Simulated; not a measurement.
# Mo2S4, a composed functional: a self-consistent calculation at fixed positions

Program: an electronic-structure code (development build), plane waves with its own PAW datasets. The cell is a known structure type with other elements put in, at an estimated volume. It was generated, and needn't be a real material.

## Input

Lengths are in Å, energies in eV and positions fractional. Keys for the starting density, mixing and convergence are left out.

```yaml
crystal:
  lattice:
    - [5.92668734, 0.0, 0.0]
    - [0.0, 5.92668734, 0.0]
    - [0.0, 0.0, 3.4401271]
  atoms:
    - { symbol: Mo, position: [0.0, 0.0, 0.0] }
    - { symbol: Mo, position: [0.5, 0.5, 0.5] }
    - { symbol: S, position: [0.3018, 0.3018, 0.0] }
    - { symbol: S, position: [0.1982, 0.8018, 0.5] }
    - { symbol: S, position: [0.6982, 0.6982, 0.0] }
    - { symbol: S, position: [0.8018, 0.1982, 0.5] }
kpoints:
  mp_grid: { grid: [3, 3, 5], shift: [0.5, 0.5, 0.0] }
magnetization:
  spin_polarized: false
scf:
  occupations: { method: fermi_dirac }
  lower_state_search: "off"
hamiltonian:
  pseudopotentials: { kind: paw }
  xc: { exchange: r2scan, correlation: pbesol }
basis:
  ecutwfc: 500
```

## Result

- Free energy: -13587.3019 eV per cell, -2264.5503 eV per atom (its zero depends on the PAW datasets)
- Energy extrapolated to zero smearing: -13587.2187 eV per cell
- Valence electrons: 52
- k-points at the start of the run: 9
- Spin: not polarised

Electrons near each atom are the smooth valence density's integral over a sphere (radii in Å: Mo 1.40, S 1.32). The spheres may overlap, only waves up to 11 Å⁻¹ are summed, and the values aren't ionic charges.

| Atom | Electrons |
|---|---|
| Mo 1 | 12.63 |
| Mo 2 | 12.63 |
| S 3 | 5.47 |
| S 4 | 5.47 |
| S 5 | 5.47 |
| S 6 | 5.47 |

Long-wave Fourier components of the smooth valence density, as its integral over the cell times exp(-iG·r), in electrons:

| h k l | d, Å | Re | Im |
|---|---|---|---|
| 1 1 0 | 4.191 | 21.4 | 0.00 |
| 1 -1 0 | 4.191 | 21.4 | 0.00 |
| 0 1 1 | 2.975 | 11.8 | 0.00 |
| 0 1 -1 | 2.975 | 11.8 | 0.00 |
| 1 0 1 | 2.975 | 11.8 | 0.00 |
| 1 0 -1 | 2.975 | 11.8 | 0.00 |
| 0 2 0 | 2.963 | 6.97 | 0.00 |
| 2 0 0 | 2.963 | 6.97 | 0.00 |
| 1 1 1 | 2.659 | -7.30 | 0.00 |
| 1 1 -1 | 2.659 | -7.30 | 0.00 |
| 1 -1 1 | 2.659 | 7.30 | 0.00 |
| 1 -1 -1 | 2.659 | 7.30 | 0.00 |
| 1 2 0 | 2.651 | 4.81 | 0.00 |
| 1 -2 0 | 2.651 | -4.81 | 0.00 |

This state isn't known to be the ground state.
